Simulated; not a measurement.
# S2LaRb, PBE: a self-consistent calculation at fixed positions

Program: an electronic-structure code (development build), plane waves with its own PAW datasets. The cell is a known structure type with other elements put in, then strained and with its atoms displaced. It was generated, and needn't be a real material.

## Input

Lengths are in Å, energies in eV and positions fractional. Keys for the starting density, mixing and convergence are left out.

```yaml
crystal:
  lattice:
    - [2.160714, 3.610429, -0.109853]
    - [-2.114741, 3.583887, -0.171458]
    - [-2.019341, 0.893868, 7.347172]
  atoms:
    - { symbol: S, position: [0.181024, 0.551652, 0.670445] }
    - { symbol: S, position: [0.705127, 0.514805, 0.291452] }
    - { symbol: La, position: [0.457696, 0.042851, 0.500404] }
    - { symbol: Rb, position: [0.003399, 0.030907, 0.008383] }
kpoints:
  mp_grid: { grid: [5, 5, 3], shift: [0.0, 0.0, 0.5] }
magnetization:
  spin_polarized: false
scf:
  occupations: { method: fermi_dirac }
  lower_state_search: "off"
hamiltonian:
  pseudopotentials: { kind: paw }
  xc: pbe
basis:
  ecutwfc: 420
```

## Result

- Free energy: -11328.5517 eV per cell, -2832.1379 eV per atom (its zero depends on the PAW datasets)
- Energy extrapolated to zero smearing: -11328.5517 eV per cell
- Valence electrons: 32
- k-points at the start of the run: 38
- Spin: not polarised

Electrons near each atom are the smooth valence density's integral over a sphere (radii in Å: S 1.32, La 1.40, Rb 1.40). The spheres may overlap, only waves up to 11 Å⁻¹ are summed, and the values aren't ionic charges.

| Atom | Electrons |
|---|---|
| S 1 | 5.49 |
| S 2 | 5.40 |
| La 3 | 8.31 |
| Rb 4 | 7.49 |

Long-wave Fourier components of the smooth valence density, as its integral over the cell times exp(-iG·r), in electrons:

| h k l | d, Å | Re | Im |
|---|---|---|---|
| 0 0 1 | 7.405 | -5.36 | -0.90 |
| 0 0 2 | 3.703 | 5.50 | -1.84 |
| 1 0 0 | 3.637 | 0.56 | -1.30 |
| 1 1 0 | 3.587 | 0.08 | -1.02 |
| 0 1 1 | 3.564 | 1.82 | -0.01 |
| 0 1 0 | 3.536 | 3.13 | -0.93 |
| 1 0 -1 | 3.522 | 3.53 | -0.05 |
| 1 1 1 | 3.339 | 3.53 | -2.90 |
| 1 1 -1 | 3.128 | 14.1 | -0.57 |
| 1 0 1 | 3.056 | 12.8 | 3.13 |
| 0 1 2 | 2.962 | 11.9 | -2.12 |
| 0 1 -1 | 2.915 | 2.56 | -0.34 |
| 1 0 -2 | 2.862 | 3.42 | -0.32 |
| 1 1 2 | 2.690 | 2.73 | 0.01 |

This state isn't known to be the ground state.
